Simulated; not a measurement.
# MnKCs2F6, r2SCAN: a self-consistent calculation at fixed positions

Program: an electronic-structure code (development build), plane waves with its own PAW datasets. The cell is a slab in vacuum. It was generated, and needn't be a real material.

## Input

Lengths are in Å, energies in eV and positions fractional. Keys for the starting density, mixing and convergence are left out.

```yaml
crystal:
  lattice:
    - [6.233246, 0.0, 0.0]
    - [-3.479129, 5.47784, 0.0]
    - [0.0, 0.0, 15.799281]
  atoms:
    - { symbol: Mn, position: [0.239436, 0.820291, 0.195608] }
    - { symbol: K, position: [0.568639, 0.461457, 0.042036] }
    - { symbol: Cs, position: [0.52907, 0.437398, 0.28629] }
    - { symbol: Cs, position: [0.841795, 0.107289, 0.116419] }
    - { symbol: F, position: [0.493303, 0.935497, 0.26694] }
    - { symbol: F, position: [0.954863, 0.63932, 0.147333] }
    - { symbol: F, position: [0.367518, 0.066911, 0.132384] }
    - { symbol: F, position: [0.089738, 0.463301, 0.275959] }
    - { symbol: F, position: [0.060242, 0.949135, 0.261499] }
    - { symbol: F, position: [0.313443, 0.617044, 0.132982] }
kpoints:
  mp_grid: { grid: [4, 4, 1], shift: [0.5, 0.0, 0.0] }
magnetization:
  spin_polarized: false
scf:
  occupations: { method: fermi_dirac }
  lower_state_search: "off"
hamiltonian:
  pseudopotentials: { kind: paw }
  xc: r2scan
basis:
  ecutwfc: 500
```

## Result

- Free energy: -21682.8674 eV per cell, -2168.2867 eV per atom (its zero depends on the PAW datasets)
- Energy extrapolated to zero smearing: -21682.6877 eV per cell
- Valence electrons: 84
- k-points at the start of the run: 8
- Spin: not polarised

Electrons near each atom are the smooth valence density's integral over a sphere (radii in Å: Mn 1.40, K 1.40, Cs 1.40, F 0.96). The spheres may overlap, only waves up to 11 Å⁻¹ are summed, and the values aren't ionic charges.

| Atom | Electrons |
|---|---|
| Mn 1 | 16.69 |
| K 2 | 7.81 |
| Cs 3 | 6.69 |
| Cs 4 | 6.68 |
| F 5 | 6.75 |
| F 6 | 6.82 |
| F 7 | 6.84 |
| F 8 | 6.67 |
| F 9 | 6.69 |
| F 10 | 6.75 |

Long-wave Fourier components of the smooth valence density, as its integral over the cell times exp(-iG·r), in electrons:

| h k l | d, Å | Re | Im |
|---|---|---|---|
| 0 0 1 | 15.799 | 28.7 | -67.1 |
| 0 0 2 | 7.900 | -33.4 | -32.5 |
| 1 -1 0 | 5.569 | -13.9 | -11.1 |
| 0 1 0 | 5.478 | 0.46 | 13.8 |
| 0 0 3 | 5.266 | -15.7 | 9.68 |
| 1 0 0 | 5.262 | -3.48 | -19.2 |
| 1 -1 1 | 5.252 | -11.6 | 9.98 |
| 1 -1 -1 | 5.252 | 4.78 | -21.0 |
| 0 1 1 | 5.176 | 12.3 | -0.29 |
| 0 1 -1 | 5.176 | -16.0 | 8.42 |
| 1 0 1 | 4.992 | -23.4 | -4.34 |
| 1 0 -1 | 4.992 | 15.9 | -2.74 |
| 1 -1 2 | 4.552 | 8.62 | 14.5 |
| 1 -1 -2 | 4.552 | 21.3 | -7.78 |

This state isn't known to be the ground state.
